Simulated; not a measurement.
# CeYb2N2, a composed functional: a self-consistent calculation at fixed positions

Program: an electronic-structure code (development build), plane waves with its own PAW datasets. The cell is a stack of two films. It was generated, and needn't be a real material.

## Input

Lengths are in Å, energies in eV and positions fractional. Keys for the starting density, mixing and convergence are left out.

```yaml
crystal:
  lattice:
    - [3.499207, -0.077338, 0.026686]
    - [1.682627, 3.00977, 0.020626]
    - [0.067909, 0.021401, 8.927415]
  atoms:
    - { symbol: Ce, position: [0.070899, 0.364112, 0.175762] }
    - { symbol: Yb, position: [0.398549, 0.409645, 0.494097] }
    - { symbol: Yb, position: [0.731905, 0.732815, 0.777724] }
    - { symbol: "N", position: [0.068709, 0.09099, 0.634422] }
    - { symbol: "N", position: [0.394811, 0.416533, 0.921511] }
kpoints:
  mp_grid: { grid: [6, 6, 2], shift: [0.0, 0.5, 0.5] }
magnetization:
  spin_polarized: false
scf:
  occupations: { method: fermi_dirac, width: 0.1302 }
  lower_state_search: "off"
hamiltonian:
  pseudopotentials: { kind: paw }
  xc: { exchange: { pbe: 0.39, b88: 0.61 }, correlation: pbe }
basis:
  ecutwfc: 420
```

## Result

- Free energy: -34994.7296 eV per cell, -6998.9459 eV per atom (its zero depends on the PAW datasets)
- Energy extrapolated to zero smearing: -34994.3879 eV per cell
- Valence electrons: 70
- k-points at the start of the run: 36
- Spin: not polarised

Electrons near each atom are the smooth valence density's integral over a sphere (radii in Å: Ce 1.40, Yb 1.40, N 1.02). The spheres may overlap, only waves up to 11 Å⁻¹ are summed, and the values aren't ionic charges.

| Atom | Electrons |
|---|---|
| Ce 1 | 9.40 |
| Yb 2 | 22.23 |
| Yb 3 | 22.20 |
| N 4 | 4.84 |
| N 5 | 4.63 |

Long-wave Fourier components of the smooth valence density, as its integral over the cell times exp(-iG·r), in electrons:

| h k l | d, Å | Re | Im |
|---|---|---|---|
| 0 0 1 | 8.927 | -12.9 | 18.0 |
| 0 0 2 | 4.463 | -1.49 | 1.53 |
| 1 0 0 | 3.092 | -10.6 | 0.88 |
| 0 1 0 | 3.046 | -18.8 | 0.39 |
| 1 1 0 | 2.976 | -11.0 | 10.2 |
| 0 0 3 | 2.975 | -25.6 | -9.62 |
| 1 0 1 | 2.932 | -5.77 | 6.95 |
| 1 0 -1 | 2.912 | 25.7 | 14.3 |
| 0 1 1 | 2.888 | -9.19 | 11.7 |
| 0 1 -1 | 2.878 | 24.1 | 7.63 |
| 1 1 1 | 2.837 | -6.94 | -21.7 |
| 1 1 -1 | 2.810 | -13.3 | -1.36 |
| 1 0 2 | 2.555 | -18.9 | -31.1 |
| 1 0 -2 | 2.529 | -8.28 | -14.1 |

This state isn't known to be the ground state.
